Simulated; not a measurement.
# RhTi, LDA: a self-consistent calculation at fixed positions

Program: an electronic-structure code (development build), plane waves with its own PAW datasets. The cell is a known structure type with other elements put in, then strained and with its atoms displaced. It was generated, and needn't be a real material.

## Input

Lengths are in Å, energies in eV and positions fractional. Keys for the starting density, mixing and convergence are left out.

```yaml
crystal:
  lattice:
    - [3.008611, 0.071294, -0.031274]
    - [0.071294, 2.998848, 0.043153]
    - [-0.031274, 0.043153, 3.055958]
  atoms:
    - { symbol: Rh, position: [0.448534, 0.464989, 0.541567] }
    - { symbol: Ti, position: [0.024319, 0.993292, 0.012592] }
kpoints:
  mp_grid: { grid: [6, 6, 6], shift: [0.0, 0.5, 0.5] }
magnetization:
  spin_polarized: false
scf:
  occupations: { method: fermi_dirac }
  lower_state_search: "off"
hamiltonian:
  pseudopotentials: { kind: paw }
  xc: lda
basis:
  ecutwfc: 420
```

## Result

- Free energy: -8730.2586 eV per cell, -4365.1293 eV per atom (its zero depends on the PAW datasets)
- Energy extrapolated to zero smearing: -8730.2121 eV per cell
- Valence electrons: 29
- k-points at the start of the run: 108
- Spin: not polarised

Electrons near each atom are the smooth valence density's integral over a sphere (radii in Å: Rh 1.40, Ti 1.40). The spheres may overlap, only waves up to 11 Å⁻¹ are summed, and the values aren't ionic charges.

| Atom | Electrons |
|---|---|
| Rh 1 | 16.63 |
| Ti 2 | 11.42 |

Long-wave Fourier components of the smooth valence density, as its integral over the cell times exp(-iG·r), in electrons:

| h k l | d, Å | Re | Im |
|---|---|---|---|
| 0 0 1 | 3.054 | -3.11 | 2.24 |
| 1 0 0 | 3.006 | -2.92 | -4.57 |
| 0 1 0 | 2.995 | -3.15 | -2.04 |
| 1 1 0 | 2.174 | 11.7 | 3.29 |
| 0 1 1 | 2.171 | 12.8 | -0.51 |
| 1 0 -1 | 2.166 | 11.5 | 3.72 |
| 1 0 1 | 2.119 | 12.2 | -0.74 |
| 0 1 -1 | 2.108 | 11.4 | 3.94 |
| 1 -1 0 | 2.073 | 11.9 | -0.25 |
| 1 1 1 | 1.776 | -1.17 | -2.26 |
| 1 1 -1 | 1.767 | 0.33 | -3.95 |
| 1 -1 -1 | 1.744 | -0.93 | -2.30 |
| 1 -1 1 | 1.688 | -1.20 | -0.25 |
| 0 0 2 | 1.527 | 6.43 | -2.45 |

This state isn't known to be the ground state.
